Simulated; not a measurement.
# Ba2CoO6W, B3LYP5: a self-consistent calculation at fixed positions

Program: an electronic-structure code (development build), plane waves with its own PAW datasets. The cell is strained, with displaced atoms. It was generated, and needn't be a real material.

## Input

Lengths are in Å, energies in eV and positions fractional. Keys for the starting density, mixing and convergence are left out.

```yaml
crystal:
  lattice:
    - [-0.039397, 4.163449, 4.144678]
    - [4.142431, -0.007984, 4.113264]
    - [4.132659, 4.122263, 0.001788]
  atoms:
    - { symbol: Ba, position: [0.256575, 0.241402, 0.276095] }
    - { symbol: Ba, position: [0.754844, 0.738643, 0.750784] }
    - { symbol: Co, position: [0.971448, 0.045951, 0.011229] }
    - { symbol: O, position: [0.7499, 0.255407, 0.253534] }
    - { symbol: O, position: [0.276826, 0.739819, 0.250195] }
    - { symbol: O, position: [0.249028, 0.735542, 0.781002] }
    - { symbol: O, position: [0.747402, 0.224984, 0.749384] }
    - { symbol: O, position: [0.253753, 0.246318, 0.746701] }
    - { symbol: O, position: [0.736158, 0.71962, 0.254662] }
    - { symbol: W, position: [0.503408, 0.500289, 0.497723] }
kpoints:
  mp_grid: { grid: [2, 2, 2], shift: [0, 0, 0] }
magnetization:
  spin_polarized: false
scf:
  occupations: { method: gaussian, width: 0.013 }
hamiltonian:
  pseudopotentials: { kind: paw }
  xc: b3lyp5
basis:
  ecutwfc: 420
```

## Result

The hybrid ran on the mesh above. Its free energy and density were then corrected to a 4×4×4 mesh, by adding the change that a BLYP run showed between the two meshes.

- Free energy: -30854.8393 eV per cell, -3085.4839 eV per atom (its zero depends on the PAW datasets)
- Valence electrons: 87
- k-points at the start of the run: 8
- Spin: not polarised

Electrons near each atom are the smooth valence density's integral over a sphere (radii in Å: Ba 1.40, Co 1.39, O 0.95, W 1.40). The spheres may overlap, only waves up to 11 Å⁻¹ are summed, and the values aren't ionic charges.

| Atom | Electrons |
|---|---|
| Ba 1 | 7.36 |
| Ba 2 | 7.37 |
| Co 3 | 16.63 |
| O 4 | 5.75 |
| O 5 | 5.69 |
| O 6 | 5.63 |
| O 7 | 5.69 |
| O 8 | 5.70 |
| O 9 | 5.74 |
| W 10 | 12.71 |

Long-wave Fourier components of the smooth valence density, as its integral over the cell times exp(-iG·r), in electrons:

| h k l | d, Å | Re | Im |
|---|---|---|---|
| 1 0 0 | 4.828 | 2.63 | 2.83 |
| 0 1 0 | 4.779 | 2.73 | -4.27 |
| 1 1 1 | 4.768 | 2.92 | -2.84 |
| 0 0 1 | 4.765 | 4.19 | -1.09 |
| 0 1 1 | 4.157 | 22.2 | -1.53 |
| 1 0 1 | 4.146 | 23.1 | 2.75 |
| 1 1 0 | 4.128 | 23.2 | -2.80 |
| 1 -1 0 | 2.953 | 15.7 | 6.07 |
| 1 0 -1 | 2.939 | 16.5 | 1.12 |
| 2 1 1 | 2.937 | 17.3 | -2.60 |
| 1 2 1 | 2.919 | 15.6 | -6.04 |
| 1 1 2 | 2.918 | 16.4 | -1.47 |
| 0 1 -1 | 2.914 | 16.3 | -2.61 |
| 1 -1 -1 | 2.519 | 3.18 | 6.13 |

This state isn't known to be the ground state.
